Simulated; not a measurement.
# Cr4Si2O7S, PBE +U: a self-consistent calculation at fixed positions

Program: an electronic-structure code (development build), plane waves with its own PAW datasets. The cell is a crystal's, with a point defect. It was generated, and needn't be a real material.

## Input

Lengths are in Å, energies in eV and positions fractional. Keys for the starting density, mixing and convergence are left out.

```yaml
crystal:
  lattice:
    - [-2.930281, -0.044334, 4.927373]
    - [2.942415, -0.023124, 4.93459]
    - [2.957119, 5.775161, -0.035682]
  atoms:
    - { symbol: Cr, position: [0.47287, 0.479659, 0.24674] }
    - { symbol: Cr, position: [0.768996, 0.778905, 0.241227] }
    - { symbol: Cr, position: [0.520389, 0.516347, 0.752514] }
    - { symbol: Cr, position: [0.220346, 0.236744, 0.750852] }
    - { symbol: Si, position: [0.142049, 0.119179, 0.258257] }
    - { symbol: Si, position: [0.866727, 0.88418, 0.743324] }
    - { symbol: O, position: [0.332694, 0.12957, 0.105421] }
    - { symbol: O, position: [0.144739, 0.307227, 0.408518] }
    - { symbol: O, position: [0.254771, 0.786625, 0.394887] }
    - { symbol: O, position: [0.775087, 0.268724, 0.08418] }
    - { symbol: O, position: [0.683673, 0.86117, 0.905081] }
    - { symbol: S, position: [0.877966, 0.675614, 0.604879] }
    - { symbol: O, position: [0.733584, 0.223102, 0.599416] }
    - { symbol: O, position: [0.221007, 0.736975, 0.901195] }
  symmetry: { detect: false, time_reversal: true }
kpoints:
  mp_grid: { grid: [4, 4, 3], shift: [0.0, 0.0, 0.0] }
magnetization:
  spin_polarized: true
scf:
  occupations: { method: fermi_dirac }
  lower_state_search: "off"
hamiltonian:
  pseudopotentials: { kind: paw }
  xc: pbe
  hubbard:
    projectors: all-electron-ortho-atomic
    sites: [{ species: Cr, l: d, u_eff: 4.05 }]
basis:
  ecutwfc: 420
```

## Result

- Free energy: -19652.4370 eV per cell, -1403.7455 eV per atom (its zero depends on the PAW datasets)
- Energy extrapolated to zero smearing: -19652.4370 eV per cell
- Valence electrons: 112
- k-points at the start of the run: 26
- Spin: collinear
- Total spin moment of the cell: about 0.0 μB

Electrons near each atom are the smooth valence density's integral over a sphere (radii in Å: Cr 1.40, Si 1.40, O 0.95, S 1.32). The spheres may overlap, only waves up to 11 Å⁻¹ are summed, and the values aren't ionic charges. The spin moments are the program's own, from other spheres that don't overlap.

| Atom | Electrons | Spin moment, μB |
|---|---|---|
| Cr 1 | 13.04 | -3.11 |
| Cr 2 | 13.38 | 3.02 |
| Cr 3 | 13.18 | -3.01 |
| Cr 4 | 13.40 | 3.06 |
| Si 5 | 6.74 | 0.00 |
| Si 6 | 7.09 | 0.00 |
| O 7 | 5.83 | -0.04 |
| O 8 | 5.84 | -0.03 |
| O 9 | 5.84 | 0.04 |
| O 10 | 5.77 | 0.04 |
| O 11 | 5.82 | -0.02 |
| S 12 | 6.41 | -0.02 |
| O 13 | 5.84 | 0.04 |
| O 14 | 5.81 | 0.04 |

Long-wave Fourier components of the smooth valence density, as its integral over the cell times exp(-iG·r), in electrons:

| h k l | d, Å | Re | Im |
|---|---|---|---|
| 0 0 1 | 5.764 | 1.89 | 0.00 |
| 1 1 0 | 4.931 | 1.03 | 1.30 |
| 1 0 -1 | 4.641 | -13.0 | 1.06 |
| 0 1 0 | 4.628 | -12.2 | -1.38 |
| 0 1 1 | 4.625 | 13.6 | 0.17 |
| 1 0 0 | 4.596 | -13.7 | -1.35 |
| 1 1 -1 | 3.772 | -2.94 | -0.69 |
| 1 1 1 | 3.722 | 1.06 | 1.69 |
| 1 0 -2 | 3.075 | -0.31 | -0.46 |
| 0 1 -1 | 3.059 | -2.97 | 3.53 |
| 0 1 2 | 3.057 | 0.00 | -1.61 |
| 1 0 1 | 3.037 | -0.07 | 3.12 |
| 1 -1 -1 | 2.936 | 2.00 | -0.23 |
| 0 0 2 | 2.882 | -27.0 | 0.78 |

This state isn't known to be the ground state.
